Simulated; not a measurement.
# Pr2Ag4Si4, r2SCAN: a self-consistent calculation at fixed positions

Program: an electronic-structure code (development build), plane waves with its own PAW datasets. The cell is a slab in vacuum. It was generated, and needn't be a real material.

## Input

Lengths are in Å, energies in eV and positions fractional. Keys for the starting density, mixing and convergence are left out.

```yaml
crystal:
  lattice:
    - [6.055108, 0.0, 0.0]
    - [1.439094, 4.086434, 0.0]
    - [0.0, 0.0, 20.179431]
  atoms:
    - { symbol: Pr, position: [0.260313, 0.806911, 0.17637] }
    - { symbol: Pr, position: [0.480767, 0.772685, 0.368808] }
    - { symbol: Ag, position: [0.52128, 0.728923, 0.039415] }
    - { symbol: Ag, position: [0.800261, 0.499736, 0.213314] }
    - { symbol: Ag, position: [0.603015, 0.140575, 0.122983] }
    - { symbol: Ag, position: [0.939332, 0.034834, 0.312547] }
    - { symbol: Si, position: [0.253239, 0.401604, 0.058106] }
    - { symbol: Si, position: [0.584027, 0.249975, 0.243123] }
    - { symbol: Si, position: [0.823219, 0.598463, 0.10728] }
    - { symbol: Si, position: [0.189992, 0.428064, 0.284307] }
kpoints:
  mp_grid: { grid: [3, 5, 1], shift: [0.0, 0.5, 0.0] }
magnetization:
  spin_polarized: false
scf:
  occupations: { method: fermi_dirac }
  lower_state_search: standard
hamiltonian:
  pseudopotentials: { kind: paw }
  xc: r2scan
basis:
  ecutwfc: 500
```

## Result

- Free energy: -46862.6811 eV per cell, -4686.2681 eV per atom (its zero depends on the PAW datasets)
- Energy extrapolated to zero smearing: -46862.2955 eV per cell
- Valence electrons: 118
- k-points at the start of the run: 8
- Spin: not polarised

Electrons near each atom are the smooth valence density's integral over a sphere (radii in Å: Pr 1.40, Ag 1.40, Si 1.40). The spheres may overlap, only waves up to 11 Å⁻¹ are summed, and the values aren't ionic charges.

| Atom | Electrons |
|---|---|
| Pr 1 | 10.45 |
| Pr 2 | 10.33 |
| Ag 3 | 18.30 |
| Ag 4 | 18.67 |
| Ag 5 | 18.52 |
| Ag 6 | 18.19 |
| Si 7 | 3.20 |
| Si 8 | 4.08 |
| Si 9 | 3.92 |
| Si 10 | 3.37 |

Long-wave Fourier components of the smooth valence density, as its integral over the cell times exp(-iG·r), in electrons:

| h k l | d, Å | Re | Im |
|---|---|---|---|
| 0 0 1 | 20.179 | 31.9 | -85.7 |
| 0 0 2 | 10.090 | -24.3 | -24.4 |
| 0 0 3 | 6.726 | 5.66 | -9.00 |
| 1 0 0 | 5.711 | -19.6 | 21.9 |
| 1 0 1 | 5.495 | -5.05 | 9.15 |
| 1 0 -1 | 5.495 | -41.9 | 4.61 |
| 0 0 4 | 5.045 | -7.17 | -15.7 |
| 1 0 2 | 4.970 | -17.8 | 9.35 |
| 1 0 -2 | 4.970 | -35.3 | -30.7 |
| 1 0 3 | 4.354 | -2.23 | 26.5 |
| 1 0 -3 | 4.354 | 5.53 | -36.0 |
| 0 1 0 | 4.086 | 5.94 | 12.0 |
| 0 0 5 | 4.036 | -0.20 | 3.09 |
| 1 1 0 | 4.014 | 13.3 | -18.6 |

This state isn't known to be the ground state.
